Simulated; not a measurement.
# F8Na2Au2, PBE: a self-consistent calculation at fixed positions

Program: an electronic-structure code (development build), plane waves with its own PAW datasets. The cell is strained, with displaced atoms. It was generated, and needn't be a real material.

## Input

Lengths are in Å, energies in eV and positions fractional. Keys for the starting density, mixing and convergence are left out.

```yaml
crystal:
  lattice:
    - [-0.040417, 5.519677, 0.005126]
    - [5.524837, -0.040417, 0.050775]
    - [2.694991, 2.734864, -5.136668]
  atoms:
    - { symbol: F, position: [0.81565, 0.319852, 0.724087] }
    - { symbol: F, position: [0.311178, 0.455475, 0.731694] }
    - { symbol: F, position: [0.451453, 0.960619, 0.728844] }
    - { symbol: F, position: [0.956325, 0.814065, 0.726598] }
    - { symbol: F, position: [0.696319, 0.538676, 0.267769] }
    - { symbol: F, position: [0.18387, 0.684417, 0.279192] }
    - { symbol: F, position: [0.043766, 0.190103, 0.273354] }
    - { symbol: F, position: [0.545724, 0.041932, 0.267924] }
    - { symbol: Na, position: [0.243995, 0.245088, 0.506639] }
    - { symbol: Na, position: [0.749951, 0.747752, 0.497903] }
    - { symbol: Au, position: [0.493693, 0.001659, 0.005352] }
    - { symbol: Au, position: [0.0021, 0.508747, 0.9998] }
kpoints:
  mp_grid: { grid: [4, 4, 4], shift: [0.0, 0.0, 0.0] }
magnetization:
  spin_polarized: false
scf:
  occupations: { method: fermi_dirac }
  lower_state_search: "off"
hamiltonian:
  pseudopotentials: { kind: paw }
  xc: pbe
basis:
  ecutwfc: 420
```

## Result

- Free energy: -35736.5368 eV per cell, -2978.0447 eV per atom (its zero depends on the PAW datasets)
- Energy extrapolated to zero smearing: -35736.5367 eV per cell
- Valence electrons: 112
- k-points at the start of the run: 36
- Spin: not polarised

Electrons near each atom are the smooth valence density's integral over a sphere (radii in Å: F 0.96, Na 1.40, Au 1.40). The spheres may overlap, only waves up to 11 Å⁻¹ are summed, and the values aren't ionic charges.

| Atom | Electrons |
|---|---|
| F 1 | 6.66 |
| F 2 | 6.69 |
| F 3 | 6.68 |
| F 4 | 6.68 |
| F 5 | 6.72 |
| F 6 | 6.68 |
| F 7 | 6.67 |
| F 8 | 6.71 |
| Na 9 | 8.40 |
| Na 10 | 8.40 |
| Au 11 | 18.04 |
| Au 12 | 18.08 |

Long-wave Fourier components of the smooth valence density, as the integral over the cell of the density times exp(-iG·r), in electrons:

| h k l | d, Å | Re | Im |
|---|---|---|---|
| 0 0 1 | 5.164 | 8.36 | -0.24 |
| 0 1 0 | 4.908 | -0.26 | 0.35 |
| 1 0 0 | 4.872 | 1.02 | -0.81 |
| 1 0 1 | 4.864 | 0.07 | -0.35 |
| 0 1 1 | 4.834 | 0.23 | 0.10 |
| 1 -1 0 | 3.933 | -22.8 | -1.89 |
| 1 1 1 | 3.876 | -22.1 | 1.49 |
| 1 -1 1 | 3.147 | -35.7 | 0.07 |
| 1 1 0 | 3.121 | -37.0 | -0.24 |
| 1 -1 -1 | 3.112 | -35.9 | -2.04 |
| 1 1 2 | 3.079 | -35.6 | 1.49 |
| 0 1 -1 | 2.946 | -0.26 | 0.74 |
| 1 0 -1 | 2.924 | -1.67 | -0.66 |
| 1 0 2 | 2.918 | 0.37 | 0.46 |

This state isn't known to be the ground state.
